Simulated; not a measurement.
# V2P2Na2O10, r2SCAN: a self-consistent calculation at fixed positions

Program: an electronic-structure code (development build), plane waves with its own PAW datasets. The cell is disordered. It was generated, and needn't be a real material.

## Input

Lengths are in Å, energies in eV and positions fractional. Keys for the starting density, mixing and convergence are left out.

```yaml
crystal:
  lattice:
    - [7.286362, -1.549561, -0.379131]
    - [0.563308, 7.758395, 0.407193]
    - [2.188668, -0.780773, 6.368054]
  atoms:
    - { symbol: V, position: [0.874393, 0.175895, 0.850236] }
    - { symbol: V, position: [0.452086, 0.286437, 0.656229] }
    - { symbol: P, position: [0.893708, 0.766156, 0.945023] }
    - { symbol: P, position: [0.842458, 0.563784, 0.581849] }
    - { symbol: Na, position: [0.236461, 0.862216, 0.48634] }
    - { symbol: Na, position: [0.096226, 0.265377, 0.28338] }
    - { symbol: O, position: [0.269617, 0.97386, 0.926863] }
    - { symbol: O, position: [0.540907, 0.897083, 0.983173] }
    - { symbol: O, position: [0.731097, 0.38345, 0.232231] }
    - { symbol: O, position: [0.420524, 0.571381, 0.208122] }
    - { symbol: O, position: [0.491449, 0.14462, 0.185009] }
    - { symbol: O, position: [0.682201, 0.673112, 0.319793] }
    - { symbol: O, position: [0.719963, 0.869257, 0.639953] }
    - { symbol: O, position: [0.140053, 0.498078, 0.685788] }
    - { symbol: O, position: [0.151783, 0.590005, 0.012756] }
    - { symbol: O, position: [0.685546, 0.0025, 0.317143] }
kpoints:
  mp_grid: { grid: [3, 3, 3], shift: [0.5, 0.0, 0.0] }
magnetization:
  spin_polarized: false
scf:
  occupations: { method: cold, width: 0.0608 }
  lower_state_search: "off"
hamiltonian:
  pseudopotentials: { kind: paw }
  xc: r2scan
basis:
  ecutwfc: 500
```

## Result

- Free energy: -15957.3316 eV per cell, -997.3332 eV per atom (its zero depends on the PAW datasets)
- Energy extrapolated to zero smearing: -15957.3299 eV per cell
- Valence electrons: 114
- k-points at the start of the run: 14
- Spin: not polarised

Electrons near each atom are the smooth valence density's integral over a sphere (radii in Å: V 1.40, P 1.39, Na 1.40, O 0.95). The spheres may overlap, only waves up to 11 Å⁻¹ are summed, and the values aren't ionic charges.

| Atom | Electrons |
|---|---|
| V 1 | 11.17 |
| V 2 | 11.15 |
| P 3 | 3.47 |
| P 4 | 3.63 |
| Na 5 | 8.04 |
| Na 6 | 8.05 |
| O 7 | 5.19 |
| O 8 | 5.09 |
| O 9 | 5.18 |
| O 10 | 5.13 |
| O 11 | 5.16 |
| O 12 | 5.11 |
| O 13 | 5.17 |
| O 14 | 5.23 |
| O 15 | 5.15 |
| O 16 | 5.15 |

Long-wave Fourier components of the smooth valence density, as its integral over the cell times exp(-iG·r), in electrons:

| h k l | d, Å | Re | Im |
|---|---|---|---|
| 0 1 0 | 7.714 | 4.40 | -7.11 |
| 1 0 0 | 7.072 | -6.68 | 3.12 |
| 0 0 1 | 6.484 | 1.22 | -1.33 |
| 1 0 1 | 5.663 | 6.81 | 9.09 |
| 1 -1 0 | 5.595 | -8.35 | 6.41 |
| 0 1 -1 | 4.968 | 2.24 | -6.13 |
| 0 1 1 | 4.959 | 7.68 | 3.59 |
| 1 1 0 | 4.899 | -6.28 | 4.16 |
| 1 -1 1 | 4.819 | -7.42 | 7.07 |
| 1 1 1 | 4.347 | -9.68 | -0.68 |
| 1 0 -1 | 4.212 | 0.40 | -7.91 |
| 0 2 0 | 3.857 | -5.28 | 2.85 |
| 1 -1 -1 | 3.824 | -11.7 | 10.6 |
| 1 -2 0 | 3.592 | -6.35 | 1.47 |

This state isn't known to be the ground state.
